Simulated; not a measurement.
# Co4Ga3Er4, a composed functional: a self-consistent calculation at fixed positions

Program: an electronic-structure code (development build), plane waves with its own PAW datasets. The cell is a crystal's, with a point defect. It was generated, and needn't be a real material.

## Input

Lengths are in Å, energies in eV and positions fractional. Keys for the starting density, mixing and convergence are left out.

```yaml
crystal:
  lattice:
    - [6.997379, -0.006098, 0.154942]
    - [-0.003804, 4.409083, -0.002828]
    - [0.155098, -0.004537, 7.231307]
  atoms:
    - { symbol: Co, position: [0.808782, 0.26844, 0.61033] }
    - { symbol: Co, position: [0.68169, 0.752566, 0.084087] }
    - { symbol: Co, position: [0.303767, 0.234084, 0.86523] }
    - { symbol: Co, position: [0.194324, 0.734643, 0.41538] }
    - { symbol: Ga, position: [0.323091, 0.722021, 0.07522] }
    - { symbol: Ga, position: [0.672505, 0.248341, 0.929867] }
    - { symbol: Ga, position: [0.84069, 0.769666, 0.413393] }
    - { symbol: Er, position: [0.025025, 0.19935, 0.165425] }
    - { symbol: Er, position: [0.486593, 0.688079, 0.67161] }
    - { symbol: Er, position: [0.529122, 0.240771, 0.310197] }
    - { symbol: Er, position: [0.976421, 0.765239, 0.813659] }
kpoints:
  mp_grid: { grid: [3, 4, 3], shift: [0.0, 0.0, 0.5] }
magnetization:
  spin_polarized: false
scf:
  occupations: { method: fermi_dirac, width: 0.0265 }
  lower_state_search: "off"
hamiltonian:
  pseudopotentials: { kind: paw }
  xc: { exchange: { b88: 0.9, pbe: 0.1 }, correlation: pbe }
basis:
  ecutwfc: 420
```

## Result

- Free energy: -80368.1657 eV per cell, -7306.1969 eV per atom (its zero depends on the PAW datasets)
- Energy extrapolated to zero smearing: -80367.9869 eV per cell
- Valence electrons: 195
- k-points at the start of the run: 19
- Spin: not polarised

Electrons near each atom are the smooth valence density's integral over a sphere (radii in Å: Co 1.39, Ga 1.40, Er 1.40). The spheres may overlap, only waves up to 11 Å⁻¹ are summed, and the values aren't ionic charges.

| Atom | Electrons |
|---|---|
| Co 1 | 16.47 |
| Co 2 | 16.66 |
| Co 3 | 16.42 |
| Co 4 | 16.37 |
| Ga 5 | 12.12 |
| Ga 6 | 12.26 |
| Ga 7 | 12.17 |
| Er 8 | 20.04 |
| Er 9 | 20.06 |
| Er 10 | 20.02 |
| Er 11 | 20.06 |

Long-wave Fourier components of the smooth valence density, as its integral over the cell times exp(-iG·r), in electrons:

| h k l | d, Å | Re | Im |
|---|---|---|---|
| 0 0 1 | 7.226 | 10.7 | -0.31 |
| 1 0 0 | 6.992 | -5.21 | 11.1 |
| 1 0 1 | 5.138 | -3.05 | -6.24 |
| 1 0 -1 | 4.919 | 2.90 | -4.02 |
| 0 1 0 | 4.409 | -0.30 | 10.1 |
| 0 1 -1 | 3.766 | 16.8 | -1.33 |
| 0 1 1 | 3.762 | -3.12 | -18.7 |
| 1 -1 0 | 3.732 | 2.79 | -4.52 |
| 1 1 0 | 3.727 | 20.7 | 7.55 |
| 0 0 2 | 3.613 | -8.79 | 3.66 |
| 2 0 0 | 3.496 | 5.25 | 3.79 |
| 1 -1 1 | 3.349 | 25.9 | 7.44 |
| 1 1 1 | 3.342 | -18.5 | -4.42 |
| 1 -1 -1 | 3.284 | 17.0 | 4.27 |

This state isn't known to be the ground state.
